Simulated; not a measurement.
# As4Er2Ni8, PBE: a self-consistent calculation at fixed positions

Program: an electronic-structure code (development build), plane waves with its own PAW datasets. The cell matches entry 1529069 of the Crystallography Open Database, at 1.027 times its volume per atom.

## Input

Lengths are in Å, energies in eV and positions fractional. Keys for the starting density, mixing and convergence are left out.

```yaml
crystal:
  lattice:
    - [7.280671, 0.0, 0.0]
    - [0.0, 7.280671, 0.0]
    - [0.0, 0.0, 3.790869]
  atoms:
    - { symbol: As, position: [0.216, 0.784, 0.0] }
    - { symbol: As, position: [0.716, 0.716, 0.5] }
    - { symbol: As, position: [0.784, 0.216, 0.0] }
    - { symbol: As, position: [0.284, 0.284, 0.5] }
    - { symbol: Er, position: [0.0, 0.0, 0.5] }
    - { symbol: Er, position: [0.5, 0.5, 0.0] }
    - { symbol: Ni, position: [0.3482, 0.0926, 0.0] }
    - { symbol: Ni, position: [0.4074, 0.8482, 0.5] }
    - { symbol: Ni, position: [0.6518, 0.9074, 0.0] }
    - { symbol: Ni, position: [0.5926, 0.1518, 0.5] }
    - { symbol: Ni, position: [0.8482, 0.4074, 0.5] }
    - { symbol: Ni, position: [0.9074, 0.6518, 0.0] }
    - { symbol: Ni, position: [0.1518, 0.5926, 0.5] }
    - { symbol: Ni, position: [0.0926, 0.3482, 0.0] }
kpoints:
  mp_grid: { grid: [3, 3, 5], shift: [0.0, 0.0, 0.0] }
magnetization:
  spin_polarized: false
scf:
  occupations: { method: fermi_dirac }
  lower_state_search: "off"
hamiltonian:
  pseudopotentials: { kind: paw }
  xc: pbe
basis:
  ecutwfc: 420
```

## Result

- Free energy: -90322.9093 eV per cell, -6451.6364 eV per atom (its zero depends on the PAW datasets)
- Energy extrapolated to zero smearing: -90322.2366 eV per cell
- Valence electrons: 248
- k-points at the start of the run: 9
- Spin: not polarised

Electrons near each atom are the smooth valence density's integral over a sphere (radii in Å: As 1.40, Er 1.40, Ni 1.38). The spheres may overlap, only waves up to 11 Å⁻¹ are summed, and the values aren't ionic charges.

| Atom | Electrons |
|---|---|
| As 1 | 14.47 |
| As 2 | 14.47 |
| As 3 | 14.47 |
| As 4 | 14.47 |
| Er 5 | 20.10 |
| Er 6 | 20.10 |
| Ni 7 | 17.85 |
| Ni 8 | 17.85 |
| Ni 9 | 17.85 |
| Ni 10 | 17.85 |
| Ni 11 | 17.85 |
| Ni 12 | 17.85 |
| Ni 13 | 17.85 |
| Ni 14 | 17.85 |

Long-wave Fourier components of the smooth valence density, as its integral over the cell times exp(-iG·r), in electrons:

| h k l | d, Å | Re | Im |
|---|---|---|---|
| 1 1 0 | 5.148 | -23.1 | 0.00 |
| 1 -1 0 | 5.148 | -23.1 | 0.00 |
| 0 2 0 | 3.640 | -4.49 | 0.00 |
| 2 0 0 | 3.640 | -4.49 | 0.00 |
| 0 1 1 | 3.362 | -7.27 | 0.00 |
| 0 1 -1 | 3.362 | -7.27 | 0.00 |
| 1 0 1 | 3.362 | -7.27 | 0.00 |
| 1 0 -1 | 3.362 | -7.27 | 0.00 |
| 1 2 0 | 3.256 | 4.04 | 0.00 |
| 1 -2 0 | 3.256 | -4.04 | 0.00 |
| 2 1 0 | 3.256 | 4.04 | 0.00 |
| 2 -1 0 | 3.256 | -4.04 | 0.00 |
| 1 1 1 | 3.053 | -10.4 | 0.00 |
| 1 1 -1 | 3.053 | -10.4 | 0.00 |

This state isn't known to be the ground state.
